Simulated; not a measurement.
# Au4MgScGa2, r2SCAN: a self-consistent calculation at fixed positions

Program: an electronic-structure code (development build), plane waves with its own PAW datasets. The cell is a crystal's, with a point defect. It was generated, and needn't be a real material.

## Input

Lengths are in Å, energies in eV and positions fractional. Keys for the starting density, mixing and convergence are left out.

```yaml
crystal:
  lattice:
    - [2.178131, 3.908341, -0.083565]
    - [-2.27599, 3.96484, -0.060561]
    - [-0.044632, -0.161447, 8.673612]
  atoms:
    - { symbol: Au, position: [0.349648, 0.319065, 0.102413] }
    - { symbol: Au, position: [0.647613, 0.684482, 0.580237] }
    - { symbol: Au, position: [0.360182, 0.327572, 0.411153] }
    - { symbol: Au, position: [0.674956, 0.650523, 0.89809] }
    - { symbol: Mg, position: [0.705992, 0.661036, 0.254575] }
    - { symbol: Sc, position: [0.35978, 0.35185, 0.747957] }
    - { symbol: Ga, position: [0.999986, 0.979872, 0.01004] }
    - { symbol: Ga, position: [0.994807, 0.018158, 0.495567] }
kpoints:
  mp_grid: { grid: [5, 5, 2], shift: [0.5, 0.5, 0.0] }
magnetization:
  spin_polarized: false
scf:
  occupations: { method: cold, width: 0.0234 }
  lower_state_search: "off"
hamiltonian:
  pseudopotentials: { kind: paw }
  xc: r2scan
basis:
  ecutwfc: 500
```

## Result

- Free energy: -64305.4895 eV per cell, -8038.1862 eV per atom (its zero depends on the PAW datasets)
- Energy extrapolated to zero smearing: -64305.4891 eV per cell
- Valence electrons: 123
- k-points at the start of the run: 26
- Spin: not polarised

Electrons near each atom are the smooth valence density's integral over a sphere (radii in Å: Au 1.40, Mg 1.40, Sc 1.40, Ga 1.40). The spheres may overlap, only waves up to 11 Å⁻¹ are summed, and the values aren't ionic charges.

| Atom | Electrons |
|---|---|
| Au 1 | 17.96 |
| Au 2 | 18.00 |
| Au 3 | 18.02 |
| Au 4 | 17.94 |
| Mg 5 | 8.87 |
| Sc 6 | 9.39 |
| Ga 7 | 11.96 |
| Ga 8 | 12.06 |

Long-wave Fourier components of the smooth valence density, as its integral over the cell times exp(-iG·r), in electrons:

| h k l | d, Å | Re | Im |
|---|---|---|---|
| 0 0 1 | 8.669 | -2.58 | -1.34 |
| 0 0 2 | 4.334 | 28.0 | 0.28 |
| 1 1 0 | 3.934 | -12.5 | 2.54 |
| 0 1 0 | 3.918 | -14.9 | -0.20 |
| 1 0 0 | 3.834 | -18.5 | 3.60 |
| 1 1 -1 | 3.633 | -14.0 | -0.70 |
| 0 1 -1 | 3.582 | 13.3 | 2.24 |
| 0 1 1 | 3.559 | -14.5 | -1.18 |
| 1 0 -1 | 3.542 | 14.7 | 1.43 |
| 1 1 1 | 3.533 | 13.9 | 3.93 |
| 1 0 1 | 3.471 | -8.07 | -1.83 |
| 1 1 -2 | 2.968 | 13.9 | -1.55 |
| 0 1 -2 | 2.919 | 18.1 | 3.46 |
| 1 0 -2 | 2.912 | 16.9 | -0.46 |

This state isn't known to be the ground state.
